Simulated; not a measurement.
# BaGaHSn, PBE: a self-consistent calculation at fixed positions

Program: an electronic-structure code (development build), plane waves with its own PAW datasets. The cell is strained, with displaced atoms. It was generated, and needn't be a real material.

## Input

Lengths are in Å, energies in eV and positions fractional. Keys for the starting density, mixing and convergence are left out.

```yaml
crystal:
  lattice:
    - [4.585945, 0.027334, -0.002463]
    - [-2.269301, 3.981586, 0.014543]
    - [-0.002863, 0.017863, 5.322802]
  atoms:
    - { symbol: Ba, position: [0.004661, 0.045893, 0.991263] }
    - { symbol: Ga, position: [0.624586, 0.311899, 0.52461] }
    - { symbol: H, position: [0.692757, 0.361382, 0.854241] }
    - { symbol: Sn, position: [0.330127, 0.704158, 0.429071] }
kpoints:
  mp_grid: { grid: [5, 5, 4], shift: [0.0, 0.5, 0.0] }
magnetization:
  spin_polarized: false
scf:
  occupations: { method: cold, width: 0.0868 }
  lower_state_search: "off"
hamiltonian:
  pseudopotentials: { kind: paw }
  xc: pbe
basis:
  ecutwfc: 420
```

## Result

- Free energy: -15774.3975 eV per cell, -3943.5994 eV per atom (its zero depends on the PAW datasets)
- Energy extrapolated to zero smearing: -15774.3975 eV per cell
- Valence electrons: 38
- k-points at the start of the run: 51
- Spin: not polarised

Electrons near each atom are the smooth valence density's integral over a sphere (radii in Å: Ba 1.40, Ga 1.40, H 0.66, Sn 1.40). The spheres may overlap, only waves up to 11 Å⁻¹ are summed, and the values aren't ionic charges.

| Atom | Electrons |
|---|---|
| Ba 1 | 7.36 |
| Ga 2 | 12.09 |
| H 3 | 0.65 |
| Sn 4 | 12.38 |

Long-wave Fourier components of the smooth valence density, as its integral over the cell times exp(-iG·r), in electrons:

| h k l | d, Å | Re | Im |
|---|---|---|---|
| 0 0 1 | 5.323 | -14.3 | -2.15 |
| 1 0 0 | 3.998 | -7.39 | -0.92 |
| 0 1 0 | 3.995 | -2.44 | -2.00 |
| 1 -1 0 | 3.957 | -6.54 | -1.80 |
| 0 1 1 | 3.205 | 14.6 | 0.05 |
| 1 0 1 | 3.200 | 9.10 | 1.36 |
| 1 0 -1 | 3.193 | 18.8 | -0.20 |
| 0 1 -1 | 3.185 | 3.59 | -0.61 |
| 1 -1 -1 | 3.182 | 7.93 | 1.63 |
| 1 -1 1 | 3.169 | 16.8 | 5.57 |
| 0 0 2 | 2.661 | 15.0 | 3.99 |
| 1 1 0 | 2.315 | 15.4 | 0.91 |
| 2 -1 0 | 2.293 | 15.2 | 4.93 |
| 1 -2 0 | 2.291 | 15.1 | 3.86 |

This state isn't known to be the ground state.
